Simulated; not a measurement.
# Cd4In4Br4, PBE: a self-consistent calculation at fixed positions

Program: an electronic-structure code (development build), plane waves with its own PAW datasets. The cell is a known structure type with other elements put in, at an estimated volume. It was generated, and needn't be a real material.

## Input

Lengths are in Å, energies in eV and positions fractional. Keys for the starting density, mixing and convergence are left out.

```yaml
crystal:
  lattice:
    - [7.099082, 0.0, 0.0]
    - [0.0, 7.318333, 0.0]
    - [3.364511, 0.0, 7.140537]
  atoms:
    - { symbol: Cd, position: [0.7758, 0.1308, 0.4414] }
    - { symbol: Cd, position: [0.7242, 0.6308, 0.0586] }
    - { symbol: Cd, position: [0.2242, 0.8692, 0.5586] }
    - { symbol: Cd, position: [0.2758, 0.3692, 0.9414] }
    - { symbol: In, position: [0.8575, 0.3006, 0.1181] }
    - { symbol: In, position: [0.6425, 0.8006, 0.3819] }
    - { symbol: In, position: [0.1425, 0.6994, 0.8819] }
    - { symbol: In, position: [0.3575, 0.1994, 0.6181] }
    - { symbol: Br, position: [0.767, 0.1026, 0.9163] }
    - { symbol: Br, position: [0.733, 0.6026, 0.5837] }
    - { symbol: Br, position: [0.233, 0.8974, 0.0837] }
    - { symbol: Br, position: [0.267, 0.3974, 0.4163] }
kpoints:
  mp_grid: { grid: [3, 3, 3], shift: [0.5, 0.5, 0.5] }
magnetization:
  spin_polarized: false
scf:
  occupations: { method: methfessel_paxton, width: 0.0764 }
  lower_state_search: "off"
hamiltonian:
  pseudopotentials: { kind: paw }
  xc: pbe
basis:
  ecutwfc: 420
```

## Result

- Free energy: -66541.3874 eV per cell, -5545.1156 eV per atom (its zero depends on the PAW datasets)
- Energy extrapolated to zero smearing: -66541.3872 eV per cell
- Valence electrons: 160
- k-points at the start of the run: 10
- Spin: not polarised

Electrons near each atom are the smooth valence density's integral over a sphere (radii in Å: Cd 1.40, In 1.40, Br 1.40). The spheres may overlap, only waves up to 11 Å⁻¹ are summed, and the values aren't ionic charges.

| Atom | Electrons |
|---|---|
| Cd 1 | 18.77 |
| Cd 2 | 18.77 |
| Cd 3 | 18.77 |
| Cd 4 | 18.77 |
| In 5 | 11.61 |
| In 6 | 11.61 |
| In 7 | 11.61 |
| In 8 | 11.61 |
| Br 9 | 6.10 |
| Br 10 | 6.10 |
| Br 11 | 6.10 |
| Br 12 | 6.10 |

Long-wave Fourier components of the smooth valence density, as its integral over the cell times exp(-iG·r), in electrons:

| h k l | d, Å | Re | Im |
|---|---|---|---|
| 1 0 1 | 6.291 | 49.7 | 0.00 |
| 0 1 1 | 5.111 | -38.7 | 0.00 |
| 0 1 -1 | 5.111 | -38.7 | 0.00 |
| 1 1 0 | 4.827 | 0.93 | 0.00 |
| 1 -1 0 | 4.827 | 0.93 | 0.00 |
| 1 1 1 | 4.771 | -31.4 | 0.00 |
| 1 -1 1 | 4.771 | 31.4 | 0.00 |
| 1 0 -1 | 4.002 | -24.1 | 0.00 |
| 0 2 0 | 3.659 | -28.1 | 0.00 |
| 0 0 2 | 3.570 | 54.2 | 0.00 |
| 1 1 -1 | 3.511 | 2.26 | 0.00 |
| 1 -1 -1 | 3.511 | -2.26 | 0.00 |
| 1 1 2 | 3.446 | -39.9 | 0.00 |
| 1 -1 2 | 3.446 | -39.9 | 0.00 |

This state isn't known to be the ground state.
